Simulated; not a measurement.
# OsMgBa2O6, LDA +U with spin-orbit coupling: a self-consistent calculation at fixed positions

Program: an electronic-structure code (development build), plane waves with its own PAW datasets. The cell is a known structure type with other elements put in, at an estimated volume. It was generated, and needn't be a real material.

## Input

Lengths are in Å, energies in eV and positions fractional. Keys for the starting density, mixing and convergence are left out.

```yaml
crystal:
  lattice:
    - [0.0, 4.03925551, 4.03925551]
    - [4.03925551, 0.0, 4.03925551]
    - [4.03925551, 4.03925551, 0.0]
  atoms:
    - { symbol: Os, position: [0.0, 0.0, 0.0] }
    - { symbol: Mg, position: [0.5, 0.5, 0.5] }
    - { symbol: Ba, position: [0.25, 0.25, 0.25] }
    - { symbol: Ba, position: [0.75, 0.75, 0.75] }
    - { symbol: O, position: [0.759948894, 0.240051106, 0.240051106] }
    - { symbol: O, position: [0.240051106, 0.759948894, 0.759948894] }
    - { symbol: O, position: [0.240051106, 0.759948894, 0.240051106] }
    - { symbol: O, position: [0.759948894, 0.240051106, 0.759948894] }
    - { symbol: O, position: [0.240051106, 0.240051106, 0.759948894] }
    - { symbol: O, position: [0.759948894, 0.759948894, 0.240051106] }
kpoints:
  mp_grid: { grid: [4, 4, 4], shift: [0.0, 0.0, 0.0] }
magnetization:
  noncollinear: true
  spin_orbit: true
scf:
  occupations: { method: fermi_dirac, width: 0.0145 }
hamiltonian:
  pseudopotentials: { kind: paw_fr }
  xc: lda
  hubbard:
    projectors: all-electron-ortho-atomic
    sites: [{ species: Os, l: d, u: 3.05, j: 0.81 }]
basis:
  ecutwfc: 420
```

## Result

- Free energy: -27954.1757 eV per cell, -2795.4176 eV per atom (its zero depends on the PAW datasets)
- Energy extrapolated to zero smearing: -27954.1746 eV per cell
- Valence electrons: 82
- k-points at the start of the run: 8
- Spin: spinor wavefunctions, with every site's spin moment under 0.01 μB

Electrons near each atom are the smooth valence density's integral over a sphere (radii in Å: Os 1.40, Mg 1.40, Ba 1.40, O 0.95). The spheres may overlap, only waves up to 11 Å⁻¹ are summed, and the values aren't ionic charges.

| Atom | Electrons |
|---|---|
| Os 1 | 15.73 |
| Mg 2 | 9.58 |
| Ba 3 | 7.41 |
| Ba 4 | 7.41 |
| O 5 | 5.68 |
| O 6 | 5.68 |
| O 7 | 5.68 |
| O 8 | 5.68 |
| O 9 | 5.68 |
| O 10 | 5.68 |

Eigenvalues of the Hubbard occupation matrices (spin and orbital together):

- Os 1 5d: 0.45 0.45 0.45 0.45 0.46 0.46 0.77 0.77 0.77 0.77

Long-wave Fourier components of the smooth valence density, as its integral over the cell times exp(-iG·r), in electrons:

| h k l | d, Å | Re | Im |
|---|---|---|---|
| 0 0 1 | 4.664 | 5.79 | 0.00 |
| 0 1 0 | 4.664 | 5.79 | 0.00 |
| 1 0 0 | 4.664 | 5.79 | 0.00 |
| 1 1 1 | 4.664 | 5.79 | 0.00 |
| 0 1 1 | 4.039 | 18.9 | 0.00 |
| 1 0 1 | 4.039 | 18.9 | 0.00 |
| 1 1 0 | 4.039 | 18.9 | 0.00 |
| 0 1 -1 | 2.856 | 13.0 | 0.00 |
| 1 0 -1 | 2.856 | 13.0 | 0.00 |
| 1 1 2 | 2.856 | 13.0 | 0.00 |
| 1 2 1 | 2.856 | 13.0 | 0.00 |
| 1 -1 0 | 2.856 | 13.0 | 0.00 |
| 2 1 1 | 2.856 | 13.0 | 0.00 |
| 0 1 2 | 2.436 | 0.04 | 0.00 |

A later search on this cell and these settings reached a state 21 meV per atom lower, so the state above isn't the ground state.
